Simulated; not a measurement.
# H3LaK, PBE: a self-consistent calculation at fixed positions

Program: an electronic-structure code (development build), plane waves with its own PAW datasets. The cell is a known structure type with other elements put in, then strained and with its atoms displaced. It was generated, and needn't be a real material.

## Input

Lengths are in Å, energies in eV and positions fractional. Keys for the starting density, mixing and convergence are left out.

```yaml
crystal:
  lattice:
    - [4.262139, 0.007158, 0.071046]
    - [0.007158, 4.121172, 0.050204]
    - [0.071046, 0.050204, 4.22445]
  atoms:
    - { symbol: H, position: [0.966574, 0.490717, 0.478459] }
    - { symbol: H, position: [0.485798, 0.997585, 0.514563] }
    - { symbol: H, position: [0.487466, 0.512184, 0.021492] }
    - { symbol: La, position: [0.497952, 0.487552, 0.50824] }
    - { symbol: K, position: [0.012311, 0.998896, 0.004023] }
kpoints:
  mp_grid: { grid: [4, 5, 4], shift: [0.5, 0.0, 0.5] }
magnetization:
  spin_polarized: false
scf:
  occupations: { method: fermi_dirac }
  lower_state_search: "off"
hamiltonian:
  pseudopotentials: { kind: paw }
  xc: pbe
basis:
  ecutwfc: 420
```

## Result

- Free energy: -7835.2783 eV per cell, -1567.0557 eV per atom (its zero depends on the PAW datasets)
- Energy extrapolated to zero smearing: -7835.2610 eV per cell
- Valence electrons: 23
- k-points at the start of the run: 40
- Spin: not polarised

Electrons near each atom are the smooth valence density's integral over a sphere (radii in Å: H 0.66, La 1.40, K 1.40). The spheres may overlap, only waves up to 11 Å⁻¹ are summed, and the values aren't ionic charges.

| Atom | Electrons |
|---|---|
| H 1 | 0.72 |
| H 2 | 0.75 |
| H 3 | 0.72 |
| La 4 | 8.46 |
| K 5 | 7.90 |

Long-wave Fourier components of the smooth valence density, as its integral over the cell times exp(-iG·r), in electrons:

| h k l | d, Å | Re | Im |
|---|---|---|---|
| 1 0 0 | 4.260 | -0.94 | -0.56 |
| 0 0 1 | 4.222 | -0.86 | -0.01 |
| 0 1 0 | 4.120 | -0.78 | -0.40 |
| 1 0 1 | 3.050 | 8.44 | -0.93 |
| 0 1 1 | 2.985 | 8.18 | 0.41 |
| 1 1 0 | 2.966 | 8.12 | -0.28 |
| 1 -1 0 | 2.958 | 8.07 | -0.72 |
| 1 0 -1 | 2.950 | 8.08 | -0.06 |
| 0 1 -1 | 2.914 | 7.92 | 0.47 |
| 1 1 1 | 2.474 | 3.33 | -0.31 |
| 1 -1 1 | 2.429 | 3.36 | 0.07 |
| 1 -1 -1 | 2.416 | 3.34 | 0.10 |
| 1 1 -1 | 2.382 | 3.37 | -0.24 |
| 2 0 0 | 2.130 | 6.86 | -0.03 |

This state isn't known to be the ground state.
